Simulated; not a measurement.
# Ni4Zr2, r2SCAN: a self-consistent calculation at fixed positions

Program: an electronic-structure code (development build), plane waves with its own PAW datasets. The cell is disordered. It was generated, and needn't be a real material.

## Input

Lengths are in Å, energies in eV and positions fractional. Keys for the starting density, mixing and convergence are left out.

```yaml
crystal:
  lattice:
    - [4.490056, 0.260555, -0.986084]
    - [-0.243102, 3.854623, 0.067147]
    - [0.093973, -0.084158, 4.778661]
  atoms:
    - { symbol: Ni, position: [0.256223, 0.882307, 0.961976] }
    - { symbol: Ni, position: [0.689555, 0.769323, 0.624452] }
    - { symbol: Ni, position: [0.139062, 0.677021, 0.554124] }
    - { symbol: Ni, position: [0.512819, 0.274341, 0.774344] }
    - { symbol: Zr, position: [0.414841, 0.374816, 0.258105] }
    - { symbol: Zr, position: [0.797122, 0.8858, 0.140689] }
kpoints:
  mp_grid: { grid: [4, 5, 4], shift: [0.5, 0.5, 0.0] }
magnetization:
  spin_polarized: false
scf:
  occupations: { method: fermi_dirac }
  lower_state_search: "off"
hamiltonian:
  pseudopotentials: { kind: paw }
  xc: r2scan
basis:
  ecutwfc: 500
```

## Result

- Free energy: -31767.9200 eV per cell, -5294.6533 eV per atom (its zero depends on the PAW datasets)
- Energy extrapolated to zero smearing: -31767.8564 eV per cell
- Valence electrons: 96
- k-points at the start of the run: 40
- Spin: not polarised

Electrons near each atom are the smooth valence density's integral over a sphere (radii in Å: Ni 1.38, Zr 1.40). The spheres may overlap, only waves up to 11 Å⁻¹ are summed, and the values aren't ionic charges.

| Atom | Electrons |
|---|---|
| Ni 1 | 18.51 |
| Ni 2 | 18.29 |
| Ni 3 | 18.25 |
| Ni 4 | 18.29 |
| Zr 5 | 10.62 |
| Zr 6 | 10.57 |

Long-wave Fourier components of the smooth valence density, as its integral over the cell times exp(-iG·r), in electrons:

| h k l | d, Å | Re | Im |
|---|---|---|---|
| 0 0 1 | 4.688 | -3.33 | 20.6 |
| 1 0 0 | 4.515 | -16.9 | -8.14 |
| 0 1 0 | 3.863 | 4.34 | 23.4 |
| 1 0 -1 | 3.626 | -4.30 | 2.10 |
| 0 1 -1 | 2.986 | 20.5 | -11.8 |
| 0 1 1 | 2.976 | 13.5 | -11.4 |
| 1 0 1 | 2.974 | -8.01 | -18.9 |
| 1 -1 0 | 2.948 | 0.68 | -18.2 |
| 1 1 0 | 2.922 | 3.26 | 22.4 |
| 1 -1 -1 | 2.650 | -14.5 | -4.94 |
| 1 1 -1 | 2.637 | 14.0 | -11.8 |
| 1 -1 1 | 2.365 | 8.76 | -14.5 |
| 1 1 1 | 2.347 | 6.65 | -14.5 |
| 0 0 2 | 2.344 | 3.64 | -14.0 |

This state isn't known to be the ground state.
